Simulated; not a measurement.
# Y3Li4N6Ge2, RPBE: a self-consistent calculation at fixed positions

Program: an electronic-structure code (development build), plane waves with its own PAW datasets. The cell is a known structure type with other elements put in, then strained and with its atoms displaced. It was generated, and needn't be a real material.

## Input

Lengths are in Å, energies in eV and positions fractional. Keys for the starting density, mixing and convergence are left out.

```yaml
crystal:
  lattice:
    - [3.104442, 4.877128, -0.024485]
    - [2.891002, -4.746352, -0.114742]
    - [0.280716, -0.053846, -6.052912]
  atoms:
    - { symbol: "Y", position: [0.998402, 0.997079, 0.000157] }
    - { symbol: Li, position: [0.53679, 0.184084, 0.885828] }
    - { symbol: Li, position: [0.808929, 0.452016, 0.117751] }
    - { symbol: Li, position: [0.454804, 0.816245, 0.113483] }
    - { symbol: Li, position: [0.182148, 0.546163, 0.880821] }
    - { symbol: "Y", position: [0.184492, 0.815337, 0.496328] }
    - { symbol: "Y", position: [0.80295, 0.186777, 0.499632] }
    - { symbol: "N", position: [0.556219, 0.863469, 0.798875] }
    - { symbol: "N", position: [0.14008, 0.445162, 0.199271] }
    - { symbol: "N", position: [0.452509, 0.144834, 0.198592] }
    - { symbol: "N", position: [0.861362, 0.554825, 0.79993] }
    - { symbol: "N", position: [0.300884, 0.298804, 0.634458] }
    - { symbol: "N", position: [0.700977, 0.700351, 0.373432] }
    - { symbol: Ge, position: [0.616992, 0.617944, 0.680481] }
    - { symbol: Ge, position: [0.388506, 0.390621, 0.322469] }
kpoints:
  mp_grid: { grid: [4, 4, 3], shift: [0.5, 0.5, 0.5] }
magnetization:
  spin_polarized: false
scf:
  occupations: { method: fermi_dirac }
  lower_state_search: "off"
hamiltonian:
  pseudopotentials: { kind: paw }
  xc: rpbe
basis:
  ecutwfc: 420
```

## Result

- Free energy: -23308.3127 eV per cell, -1553.8875 eV per atom (its zero depends on the PAW datasets)
- Energy extrapolated to zero smearing: -23308.2289 eV per cell
- Valence electrons: 103
- k-points at the start of the run: 24
- Spin: not polarised

Electrons near each atom are the smooth valence density's integral over a sphere (radii in Å: Y 1.40, Li 1.40, N 1.02, Ge 1.40). The spheres may overlap, only waves up to 11 Å⁻¹ are summed, and the values aren't ionic charges.

| Atom | Electrons |
|---|---|
| Y 1 | 8.92 |
| Li 2 | 3.87 |
| Li 3 | 3.76 |
| Li 4 | 3.82 |
| Li 5 | 3.73 |
| Y 6 | 9.04 |
| Y 7 | 9.04 |
| N 8 | 5.05 |
| N 9 | 5.01 |
| N 10 | 5.03 |
| N 11 | 5.03 |
| N 12 | 4.89 |
| N 13 | 4.93 |
| Ge 14 | 14.80 |
| Ge 15 | 14.70 |

Long-wave Fourier components of the smooth valence density, as its integral over the cell times exp(-iG·r), in electrons:

| h k l | d, Å | Re | Im |
|---|---|---|---|
| 0 0 1 | 6.044 | -12.5 | 0.08 |
| 1 0 0 | 5.183 | -12.1 | 0.77 |
| 0 1 0 | 4.977 | -11.6 | 0.40 |
| 1 -1 0 | 4.808 | 16.5 | -0.58 |
| 1 0 1 | 4.035 | -6.15 | -0.16 |
| 0 1 1 | 3.979 | -6.44 | 0.15 |
| 1 0 -1 | 3.841 | 21.6 | -0.43 |
| 1 -1 -1 | 3.800 | -4.49 | -0.10 |
| 1 -1 1 | 3.726 | -4.60 | 0.49 |
| 0 1 -1 | 3.718 | 21.2 | -0.47 |
| 0 0 2 | 3.022 | -7.25 | 0.41 |
| 1 1 0 | 2.989 | -0.31 | 0.73 |
| 2 -1 0 | 2.879 | -11.9 | -0.44 |
| 1 -2 0 | 2.773 | -11.8 | -0.90 |

This state isn't known to be the ground state.
